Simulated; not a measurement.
# Li2F2O8, r2SCAN: a self-consistent calculation at fixed positions

Program: an electronic-structure code (development build), plane waves with its own PAW datasets. The cell is a known structure type with other elements put in, then strained and with its atoms displaced. It was generated, and needn't be a real material.

## Input

Lengths are in Å, energies in eV and positions fractional. Keys for the starting density, mixing and convergence are left out.

```yaml
crystal:
  lattice:
    - [4.097663, 0.022382, 0.067465]
    - [0.03241, 6.040488, -0.009033]
    - [-0.368817, -0.008341, 4.011198]
  atoms:
    - { symbol: Li, position: [0.156994, 0.254062, 0.150892] }
    - { symbol: Li, position: [0.853263, 0.750624, 0.8292] }
    - { symbol: F, position: [0.367406, 0.752666, 0.317884] }
    - { symbol: F, position: [0.6244, 0.235214, 0.70976] }
    - { symbol: O, position: [0.674589, 0.760055, 0.234657] }
    - { symbol: O, position: [0.315388, 0.259435, 0.765575] }
    - { symbol: O, position: [0.603552, 0.262877, 0.371616] }
    - { symbol: O, position: [0.399686, 0.746883, 0.642015] }
    - { symbol: O, position: [0.220883, 0.576346, 0.182178] }
    - { symbol: O, position: [0.796499, 0.084808, 0.8307] }
    - { symbol: O, position: [0.803498, 0.416378, 0.848008] }
    - { symbol: O, position: [0.213245, 0.91282, 0.18211] }
kpoints:
  mp_grid: { grid: [5, 3, 5], shift: [0.5, 0.0, 0.5] }
magnetization:
  spin_polarized: false
scf:
  occupations: { method: fermi_dirac }
  lower_state_search: "off"
hamiltonian:
  pseudopotentials: { kind: paw }
  xc: r2scan
basis:
  ecutwfc: 500
```

## Result

- Free energy: -6521.8972 eV per cell, -543.4914 eV per atom (its zero depends on the PAW datasets)
- Energy extrapolated to zero smearing: -6521.8963 eV per cell
- Valence electrons: 68
- k-points at the start of the run: 38
- Spin: not polarised

Electrons near each atom are the smooth valence density's integral over a sphere (radii in Å: Li 1.40, F 0.96, O 0.95). The spheres may overlap, only waves up to 11 Å⁻¹ are summed, and the values aren't ionic charges.

| Atom | Electrons |
|---|---|
| Li 1 | 4.15 |
| Li 2 | 3.72 |
| F 3 | 7.89 |
| F 4 | 7.78 |
| O 5 | 5.84 |
| O 6 | 5.88 |
| O 7 | 5.72 |
| O 8 | 5.88 |
| O 9 | 5.84 |
| O 10 | 6.14 |
| O 11 | 5.66 |
| O 12 | 6.04 |

Long-wave Fourier components of the smooth valence density, as its integral over the cell times exp(-iG·r), in electrons:

| h k l | d, Å | Re | Im |
|---|---|---|---|
| 0 1 0 | 6.040 | -0.15 | -0.14 |
| 1 0 0 | 4.087 | -12.5 | -0.56 |
| 0 0 1 | 4.017 | 2.36 | 0.08 |
| 1 1 0 | 3.401 | 10.0 | 0.33 |
| 1 -1 0 | 3.368 | -10.1 | 1.46 |
| 0 1 -1 | 3.350 | -16.6 | -1.74 |
| 0 1 1 | 3.340 | 16.1 | -0.92 |
| 0 2 0 | 3.020 | -21.5 | 1.25 |
| 1 0 -1 | 2.979 | 21.4 | 0.61 |
| 1 0 1 | 2.763 | -2.23 | 1.39 |
| 1 1 -1 | 2.682 | 0.61 | 0.33 |
| 1 -1 -1 | 2.661 | -0.02 | 0.09 |
| 1 1 1 | 2.517 | -8.46 | -0.77 |
| 1 -1 1 | 2.508 | 6.89 | 0.05 |

This state isn't known to be the ground state.
